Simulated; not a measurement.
# Bi2O9PbNb2, PBEsol: a self-consistent calculation at fixed positions

Program: an electronic-structure code (development build), plane waves with its own PAW datasets. The cell is a slab in vacuum. It was generated, and needn't be a real material.

## Input

Lengths are in Å, energies in eV and positions fractional. Keys for the starting density, mixing and convergence are left out.

```yaml
crystal:
  lattice:
    - [13.432475, 0.0, 0.0]
    - [0.558878, 3.949734, 0.0]
    - [0.0, 0.0, 16.58713]
  atoms:
    - { symbol: Bi, position: [0.36463, 0.800125, 0.224914] }
    - { symbol: Bi, position: [0.567064, 0.282099, 0.130768] }
    - { symbol: O, position: [0.464428, 0.247947, 0.236436] }
    - { symbol: O, position: [0.993991, 0.452318, 0.043314] }
    - { symbol: Pb, position: [0.978741, 0.987953, 0.161136] }
    - { symbol: O, position: [0.147135, 0.457402, 0.194156] }
    - { symbol: O, position: [0.807838, 0.107867, 0.020202] }
    - { symbol: Nb, position: [0.814586, 0.618618, 0.024959], spin: 1.0 }
    - { symbol: Nb, position: [0.175171, 0.386933, 0.071045], spin: 1.0 }
    - { symbol: O, position: [0.660227, 0.651474, 0.01977] }
    - { symbol: O, position: [0.323916, 0.298151, 0.086082] }
    - { symbol: O, position: [0.797574, 0.629147, 0.148023] }
    - { symbol: O, position: [0.175779, 0.915447, 0.068198] }
    - { symbol: O, position: [0.484848, 0.79523, 0.106482] }
kpoints:
  mp_grid: { grid: [2, 5, 1], shift: [0.0, 0.0, 0.0] }
magnetization:
  spin_polarized: true
scf:
  occupations: { method: fermi_dirac }
hamiltonian:
  pseudopotentials: { kind: paw }
  xc: pbesol
basis:
  ecutwfc: 420
```

## Result

- Free energy: -50270.2391 eV per cell, -3590.7314 eV per atom (its zero depends on the PAW datasets)
- Energy extrapolated to zero smearing: -50270.2209 eV per cell
- Valence electrons: 124
- k-points at the start of the run: 6
- Spin: collinear, with every site's spin moment under 0.01 μB

Electrons near each atom are the smooth valence density's integral over a sphere (radii in Å: Bi 1.40, O 0.95, Pb 1.40, Nb 1.40). The spheres may overlap, only waves up to 11 Å⁻¹ are summed, and the values aren't ionic charges.

| Atom | Electrons |
|---|---|
| Bi 1 | 12.43 |
| Bi 2 | 12.53 |
| O 3 | 5.51 |
| O 4 | 5.44 |
| Pb 5 | 11.66 |
| O 6 | 5.44 |
| O 7 | 5.67 |
| Nb 8 | 11.41 |
| Nb 9 | 11.51 |
| O 10 | 5.45 |
| O 11 | 5.47 |
| O 12 | 5.44 |
| O 13 | 5.69 |
| O 14 | 5.46 |

Long-wave Fourier components of the smooth valence density, as its integral over the cell times exp(-iG·r), in electrons:

| h k l | d, Å | Re | Im |
|---|---|---|---|
| 0 0 1 | 16.587 | 82.4 | -72.6 |
| 1 0 0 | 13.300 | -0.29 | -3.45 |
| 1 0 1 | 10.376 | -4.45 | 14.6 |
| 1 0 -1 | 10.376 | 20.8 | -0.69 |
| 0 0 2 | 8.294 | 11.6 | -73.2 |
| 1 0 2 | 7.037 | 11.2 | 17.5 |
| 1 0 -2 | 7.037 | 21.5 | 20.7 |
| 2 0 0 | 6.650 | 0.91 | 5.49 |
| 2 0 1 | 6.172 | -0.94 | -13.6 |
| 2 0 -1 | 6.172 | -13.6 | 7.80 |
| 0 0 3 | 5.529 | -12.7 | -30.7 |
| 2 0 2 | 5.188 | -24.9 | -16.4 |
| 2 0 -2 | 5.188 | -15.3 | -4.05 |
| 1 0 3 | 5.106 | 13.4 | 2.33 |

This state isn't known to be the ground state.
